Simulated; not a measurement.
# Bi2Ni2Tm10P2, PBE: a self-consistent calculation at fixed positions

Program: an electronic-structure code (development build), plane waves with its own PAW datasets. The cell is disordered. It was generated, and needn't be a real material.

## Input

Lengths are in Å, energies in eV and positions fractional. Keys for the starting density, mixing and convergence are left out.

```yaml
crystal:
  lattice:
    - [7.621333, 0.567526, 0.082754]
    - [0.632502, 7.173277, 0.331093]
    - [0.025971, 0.92086, 7.145386]
  atoms:
    - { symbol: Bi, position: [0.89183, 0.996442, 0.873482] }
    - { symbol: Bi, position: [0.923685, 0.291298, 0.234027] }
    - { symbol: Ni, position: [0.583662, 0.711237, 0.565273] }
    - { symbol: Ni, position: [0.936281, 0.679247, 0.619951] }
    - { symbol: Tm, position: [0.741661, 0.037591, 0.501524] }
    - { symbol: Tm, position: [0.193255, 0.014282, 0.093899] }
    - { symbol: P, position: [0.616936, 0.845584, 0.254741] }
    - { symbol: P, position: [0.376935, 0.215562, 0.48939] }
    - { symbol: Tm, position: [0.220458, 0.631442, 0.898131] }
    - { symbol: Tm, position: [0.741937, 0.479055, 0.884502] }
    - { symbol: Tm, position: [0.513063, 0.220789, 0.142031] }
    - { symbol: Tm, position: [0.95921, 0.695094, 0.234002] }
    - { symbol: Tm, position: [0.539591, 0.897598, 0.873777] }
    - { symbol: Tm, position: [0.103495, 0.305394, 0.715605] }
    - { symbol: Tm, position: [0.383385, 0.60096, 0.30082] }
    - { symbol: Tm, position: [0.166275, 0.939069, 0.531064] }
kpoints:
  mp_grid: { grid: [3, 3, 3], shift: [0.5, 0.0, 0.0] }
magnetization:
  spin_polarized: false
scf:
  occupations: { method: fermi_dirac }
  lower_state_search: "off"
hamiltonian:
  pseudopotentials: { kind: paw }
  xc: pbe
basis:
  ecutwfc: 420
```

## Result

- Free energy: -167100.4664 eV per cell, -10443.7792 eV per atom (its zero depends on the PAW datasets)
- Energy extrapolated to zero smearing: -167098.7874 eV per cell
- Valence electrons: 306
- k-points at the start of the run: 14
- Spin: not polarised

Electrons near each atom are the smooth valence density's integral over a sphere (radii in Å: Bi 1.40, Ni 1.38, Tm 1.40, P 1.39). The spheres may overlap, only waves up to 11 Å⁻¹ are summed, and the values aren't ionic charges.

| Atom | Electrons |
|---|---|
| Bi 1 | 13.18 |
| Bi 2 | 13.07 |
| Ni 3 | 17.60 |
| Ni 4 | 17.58 |
| Tm 5 | 21.12 |
| Tm 6 | 21.18 |
| P 7 | 4.78 |
| P 8 | 4.56 |
| Tm 9 | 21.01 |
| Tm 10 | 21.02 |
| Tm 11 | 21.11 |
| Tm 12 | 21.06 |
| Tm 13 | 21.09 |
| Tm 14 | 21.04 |
| Tm 15 | 21.01 |
| Tm 16 | 21.06 |

Long-wave Fourier components of the smooth valence density, as its integral over the cell times exp(-iG·r), in electrons:

| h k l | d, Å | Re | Im |
|---|---|---|---|
| 1 0 0 | 7.542 | 16.7 | -1.85 |
| 0 0 1 | 7.096 | 5.53 | 7.56 |
| 0 1 0 | 7.008 | 17.0 | 37.2 |
| 1 1 0 | 5.601 | -0.20 | -3.43 |
| 0 1 1 | 5.478 | -21.8 | -20.4 |
| 1 0 -1 | 5.179 | 0.68 | -26.6 |
| 1 0 1 | 5.157 | -23.2 | 3.72 |
| 1 -1 0 | 4.767 | -7.48 | -1.15 |
| 1 1 1 | 4.714 | 27.5 | -33.8 |
| 0 1 -1 | 4.607 | -0.79 | -16.7 |
| 1 -1 -1 | 4.196 | 5.90 | -24.1 |
| 1 1 -1 | 4.135 | -22.3 | 21.2 |
| 2 0 0 | 3.771 | 7.17 | -23.7 |
| 1 -1 1 | 3.755 | -51.8 | -21.5 |

This state isn't known to be the ground state.
